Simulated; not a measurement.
# Pb2Pd2O4, PBEsol: a self-consistent calculation at fixed positions

Program: an electronic-structure code (development build), plane waves with its own PAW datasets. The cell matches entry 2002191 of the Crystallography Open Database, at 0.990 times its volume per atom.

## Input

Lengths are in Å, energies in eV and positions fractional. Keys for the starting density, mixing and convergence are left out.

```yaml
crystal:
  lattice:
    - [0.0, 0.0, 4.64428]
    - [4.714044, -2.722286, 2.32214]
    - [4.714044, 2.722286, -2.32214]
  atoms:
    - { symbol: Pb, position: [0.0247, 0.75, 0.25] }
    - { symbol: Pb, position: [0.9753, 0.25, 0.75] }
    - { symbol: Pd, position: [0.5, 0.0, 0.5], spin: 1, spin_axis: [-0.28547, 0.59737, 0.74944] }
    - { symbol: Pd, position: [0.5, 0.5, 0.0], spin: 1, spin_axis: [0.87182, -0.31147, -0.37803] }
    - { symbol: O, position: [0.0, 0.354, 0.354] }
    - { symbol: O, position: [0.5, 0.146, 0.146] }
    - { symbol: O, position: [0.0, 0.646, 0.646] }
    - { symbol: O, position: [0.5, 0.854, 0.854] }
kpoints:
  mp_grid: { grid: [5, 4, 4], shift: [0.5, 0.5, 0.5] }
magnetization:
  noncollinear: true
  spin_orbit: false
scf:
  occupations: { method: fermi_dirac }
hamiltonian:
  pseudopotentials: { kind: paw }
  xc: pbesol
basis:
  ecutwfc: 420
```

## Result

- Free energy: -39563.0006 eV per cell, -4945.3751 eV per atom (its zero depends on the PAW datasets)
- Energy extrapolated to zero smearing: -39562.9878 eV per cell
- Valence electrons: 88
- k-points at the start of the run: 26
- Spin: spinor wavefunctions, with every site's spin moment under 0.01 μB

Electrons near each atom are the smooth valence density's integral over a sphere (radii in Å: Pb 1.40, Pd 1.40, O 0.95). The spheres may overlap, only waves up to 11 Å⁻¹ are summed, and the values aren't ionic charges.

| Atom | Electrons |
|---|---|
| Pb 1 | 12.01 |
| Pb 2 | 12.01 |
| Pd 3 | 17.53 |
| Pd 4 | 17.53 |
| O 5 | 5.63 |
| O 6 | 5.63 |
| O 7 | 5.63 |
| O 8 | 5.63 |

Long-wave Fourier components of the smooth valence density, as the integral over the cell of the density times exp(-iG·r), in electrons:

| h k l | d, Å | Re | Im |
|---|---|---|---|
| 0 1 1 | 4.714 | -14.3 | 0.00 |
| 1 0 -1 | 4.166 | -9.35 | 0.00 |
| 1 1 0 | 4.166 | -9.35 | 0.00 |
| 1 0 0 | 3.533 | -8.76 | 0.00 |
| 1 1 -1 | 3.533 | 8.76 | 0.00 |
| 1 0 -2 | 2.827 | -35.9 | 0.00 |
| 1 1 1 | 2.827 | 35.9 | 0.00 |
| 1 2 0 | 2.827 | -35.9 | 0.00 |
| 1 -1 -1 | 2.827 | 35.9 | 0.00 |
| 0 1 -1 | 2.722 | -18.3 | 0.00 |
| 1 2 1 | 2.603 | 16.5 | 0.00 |
| 1 -1 -2 | 2.603 | 16.5 | 0.00 |
| 0 0 2 | 2.357 | 3.55 | 0.00 |
| 0 2 0 | 2.357 | 3.55 | 0.00 |

This state isn't known to be the ground state.
